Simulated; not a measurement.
# TeCu2Na2O6, PBE +U: a self-consistent calculation at fixed positions

Program: an electronic-structure code (development build), plane waves with its own PAW datasets. The cell is strained, with displaced atoms. It was generated, and needn't be a real material.

## Input

Lengths are in Å, energies in eV and positions fractional. Keys for the starting density, mixing and convergence are left out.

```yaml
crystal:
  lattice:
    - [2.78191, 4.273937, -0.001642]
    - [2.83724, -4.31033, -0.004266]
    - [2.359843, -0.016891, -5.367208]
  atoms:
    - { symbol: Te, position: [0.000178, 0.013621, 0.976999] }
    - { symbol: Cu, position: [0.605803, 0.324277, 0.000408] }
    - { symbol: Cu, position: [0.334577, 0.64762, 0.00376] }
    - { symbol: Na, position: [0.170065, 0.804652, 0.51731] }
    - { symbol: Na, position: [0.812523, 0.169062, 0.50154] }
    - { symbol: O, position: [0.348596, 0.023482, 0.797703] }
    - { symbol: O, position: [0.965251, 0.63338, 0.229101] }
    - { symbol: O, position: [0.640416, 0.965634, 0.219518] }
    - { symbol: O, position: [0.042605, 0.385669, 0.7649] }
    - { symbol: O, position: [0.771352, 0.784348, 0.817691] }
    - { symbol: O, position: [0.225639, 0.237278, 0.159114] }
kpoints:
  mp_grid: { grid: [4, 4, 4], shift: [0.5, 0.5, 0.5] }
magnetization:
  spin_polarized: true
scf:
  occupations: { method: cold, width: 0.033 }
hamiltonian:
  pseudopotentials: { kind: paw }
  xc: pbe
  hubbard:
    projectors: atomic
    sites: [{ species: Cu, l: d, u: 3.79, j: 0.49 }]
basis:
  ecutwfc: 420
```

## Result

- Free energy: -26602.2944 eV per cell, -2418.3904 eV per atom (its zero depends on the PAW datasets)
- Energy extrapolated to zero smearing: -26602.2944 eV per cell
- Valence electrons: 108
- k-points at the start of the run: 32
- Spin: collinear
- Total spin moment of the cell: about 0.0 μB

Electrons near each atom are the smooth valence density's integral over a sphere (radii in Å: Te 1.40, Cu 1.40, Na 1.40, O 0.95). The spheres may overlap, only waves up to 11 Å⁻¹ are summed, and the values aren't ionic charges. The spin moments are the program's own, from other spheres that don't overlap.

| Atom | Electrons | Spin moment, μB |
|---|---|---|
| Te 1 | 15.43 | 0.00 |
| Cu 2 | 19.01 | 0.51 |
| Cu 3 | 19.03 | -0.52 |
| Na 4 | 8.65 | 0.00 |
| Na 5 | 8.57 | 0.00 |
| O 6 | 5.81 | -0.06 |
| O 7 | 5.62 | -0.16 |
| O 8 | 5.69 | 0.11 |
| O 9 | 5.70 | 0.08 |
| O 10 | 5.81 | 0.00 |
| O 11 | 5.83 | 0.02 |

Long-wave Fourier components of the smooth valence density, as its integral over the cell times exp(-iG·r), in electrons:

| h k l | d, Å | Re | Im |
|---|---|---|---|
| 0 0 1 | 5.365 | 40.4 | 2.54 |
| 0 1 0 | 4.433 | 5.10 | -1.26 |
| 1 0 0 | 4.388 | 2.41 | -4.10 |
| 1 -1 0 | 4.292 | -7.54 | 0.93 |
| 0 1 1 | 4.213 | -9.63 | -1.14 |
| 1 0 1 | 4.172 | -13.9 | -2.91 |
| 1 -1 -1 | 3.352 | 12.0 | -1.75 |
| 1 -1 1 | 3.350 | 13.6 | 0.53 |
| 0 1 -1 | 2.950 | -9.44 | -4.90 |
| 1 0 -1 | 2.937 | -16.7 | -6.98 |
| 1 1 1 | 2.800 | 23.7 | 6.33 |
| 0 1 2 | 2.760 | -6.50 | 0.34 |
| 1 0 2 | 2.748 | -13.4 | -2.71 |
| 0 0 2 | 2.682 | 28.1 | -0.01 |

This state isn't known to be the ground state.
